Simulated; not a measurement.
# I6B2, r2SCAN: a self-consistent calculation at fixed positions

Program: an electronic-structure code (development build), plane waves with its own PAW datasets. The cell is a known structure type with other elements put in, at an estimated volume. It was generated, and needn't be a real material.

## Input

Lengths are in Å, energies in eV and positions fractional. Keys for the starting density, mixing and convergence are left out.

```yaml
crystal:
  lattice:
    - [3.518965, 6.095021, 0.0]
    - [-3.518965, 6.095021, 0.0]
    - [0.0, 0.0, 7.581981]
  atoms:
    - { symbol: I, position: [0.0455, 0.3308, 0.25] }
    - { symbol: I, position: [0.6692, 0.3763, 0.75] }
    - { symbol: I, position: [0.6237, 0.0455, 0.25] }
    - { symbol: I, position: [0.9545, 0.6692, 0.75] }
    - { symbol: I, position: [0.3308, 0.6237, 0.25] }
    - { symbol: I, position: [0.3763, 0.9545, 0.75] }
    - { symbol: B, position: [0.3333, 0.3334, 0.25] }
    - { symbol: B, position: [0.6666, 0.6667, 0.75] }
kpoints:
  mp_grid: { grid: [3, 3, 3], shift: [0.0, 0.0, 0.5] }
magnetization:
  spin_polarized: false
scf:
  occupations: { method: fermi_dirac }
  lower_state_search: "off"
hamiltonian:
  pseudopotentials: { kind: paw }
  xc: r2scan
basis:
  ecutwfc: 500
```

## Result

- Free energy: -45481.6011 eV per cell, -5685.2001 eV per atom (its zero depends on the PAW datasets)
- Energy extrapolated to zero smearing: -45481.6011 eV per cell
- Valence electrons: 108
- k-points at the start of the run: 10
- Spin: not polarised

Electrons near each atom are the smooth valence density's integral over a sphere (radii in Å: I 1.40, B 1.15). The spheres may overlap, only waves up to 11 Å⁻¹ are summed, and the values aren't ionic charges.

| Atom | Electrons |
|---|---|
| I 1 | 15.22 |
| I 2 | 15.22 |
| I 3 | 15.22 |
| I 4 | 15.22 |
| I 5 | 15.22 |
| I 6 | 15.22 |
| B 7 | 3.11 |
| B 8 | 3.11 |

Long-wave Fourier components of the smooth valence density, as its integral over the cell times exp(-iG·r), in electrons:

| h k l | d, Å | Re | Im |
|---|---|---|---|
| 0 1 0 | 6.095 | -9.40 | 0.00 |
| 1 0 0 | 6.095 | -9.40 | 0.00 |
| 1 1 0 | 6.095 | -9.40 | 0.00 |
| 0 1 1 | 4.750 | -15.8 | 0.00 |
| 0 1 -1 | 4.750 | 15.8 | 0.00 |
| 1 0 1 | 4.750 | -15.8 | 0.00 |
| 1 0 -1 | 4.750 | 15.8 | 0.00 |
| 1 1 1 | 4.750 | 15.8 | 0.00 |
| 1 1 -1 | 4.750 | -15.8 | 0.00 |
| 0 0 2 | 3.791 | -75.3 | 0.00 |
| 1 -1 0 | 3.519 | -28.1 | 0.00 |
| 1 2 0 | 3.519 | -28.1 | 0.00 |
| 2 1 0 | 3.519 | -28.1 | 0.00 |
| 0 1 2 | 3.219 | 6.62 | 0.00 |

This state isn't known to be the ground state.
